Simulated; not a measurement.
# CoN6C6H3, r2SCAN: a self-consistent calculation at fixed positions

Program: an electronic-structure code (development build), plane waves with its own PAW datasets. The cell is strained, with displaced atoms. It was generated, and needn't be a real material.

## Input

Lengths are in Å, energies in eV and positions fractional. Keys for the starting density, mixing and convergence are left out.

```yaml
crystal:
  lattice:
    - [6.594581, 0.012795, -0.1308]
    - [-3.286209, 5.690539, 0.144843]
    - [-0.116661, 0.081817, 5.935125]
  atoms:
    - { symbol: Co, position: [0.995078, 0.996402, 0.000823] }
    - { symbol: "N", position: [0.374653, 4.8e-05, 0.322026] }
    - { symbol: "N", position: [0.001818, 0.378086, 0.321871] }
    - { symbol: "N", position: [0.623621, 0.625276, 0.325084] }
    - { symbol: "N", position: [0.999932, 0.623497, 0.677909] }
    - { symbol: "N", position: [0.625454, 0.001649, 0.676982] }
    - { symbol: "N", position: [0.373827, 0.371707, 0.67748] }
    - { symbol: C, position: [0.239873, 0.004537, 0.193048] }
    - { symbol: C, position: [0.00052, 0.237254, 0.194888] }
    - { symbol: C, position: [0.760879, 0.756907, 0.194867] }
    - { symbol: C, position: [0.997987, 0.760301, 0.808995] }
    - { symbol: C, position: [0.763596, 0.000324, 0.808559] }
    - { symbol: C, position: [0.237229, 0.237775, 0.80436] }
    - { symbol: H, position: [0.496951, 0.999375, 0.503343] }
    - { symbol: H, position: [0.001457, 0.501846, 0.5032] }
    - { symbol: H, position: [0.50581, 0.50285, 0.497142] }
kpoints:
  mp_grid: { grid: [3, 3, 3], shift: [0.0, 0.5, 0.5] }
magnetization:
  spin_polarized: true
scf:
  occupations: { method: fermi_dirac, width: 0.0258 }
hamiltonian:
  pseudopotentials: { kind: paw }
  xc: r2scan
basis:
  ecutwfc: 500
```

## Result

- Free energy: -8992.3923 eV per cell, -562.0245 eV per atom (its zero depends on the PAW datasets)
- Energy extrapolated to zero smearing: -8992.3923 eV per cell
- Valence electrons: 74
- k-points at the start of the run: 14
- Spin: collinear, with every site's spin moment under 0.01 μB

Electrons near each atom are the smooth valence density's integral over a sphere (radii in Å: Co 1.39, N 1.02, C 1.06, H 0.66). The spheres may overlap, only waves up to 11 Å⁻¹ are summed, and the values aren't ionic charges.

| Atom | Electrons |
|---|---|
| Co 1 | 17.93 |
| N 2 | 5.38 |
| N 3 | 5.22 |
| N 4 | 5.35 |
| N 5 | 5.22 |
| N 6 | 5.34 |
| N 7 | 5.35 |
| C 8 | 4.60 |
| C 9 | 4.33 |
| C 10 | 4.52 |
| C 11 | 4.32 |
| C 12 | 4.55 |
| C 13 | 4.54 |
| H 14 | 0.65 |
| H 15 | 0.58 |
| H 16 | 0.62 |

Long-wave Fourier components of the smooth valence density, as the integral over the cell of the density times exp(-iG·r), in electrons:

| h k l | d, Å | Re | Im |
|---|---|---|---|
| 0 0 1 | 5.930 | 8.25 | -0.08 |
| 1 0 0 | 5.716 | 18.6 | 0.40 |
| 0 1 0 | 5.695 | 18.5 | 0.19 |
| 1 -1 0 | 5.693 | 18.6 | 0.00 |
| 1 -1 -1 | 4.209 | 18.8 | 0.20 |
| 0 1 1 | 4.166 | 18.9 | 0.35 |
| 1 0 -1 | 4.158 | 18.9 | 0.46 |
| 1 0 1 | 4.074 | 18.6 | 0.48 |
| 0 1 -1 | 4.052 | 18.4 | 0.33 |
| 1 -1 1 | 4.011 | 18.3 | -0.02 |
| 1 1 0 | 3.297 | -1.88 | 0.65 |
| 2 -1 0 | 3.295 | -1.54 | 0.59 |
| 1 -2 0 | 3.283 | -1.34 | -0.13 |
| 0 0 2 | 2.965 | -8.17 | -0.02 |

This state isn't known to be the ground state.
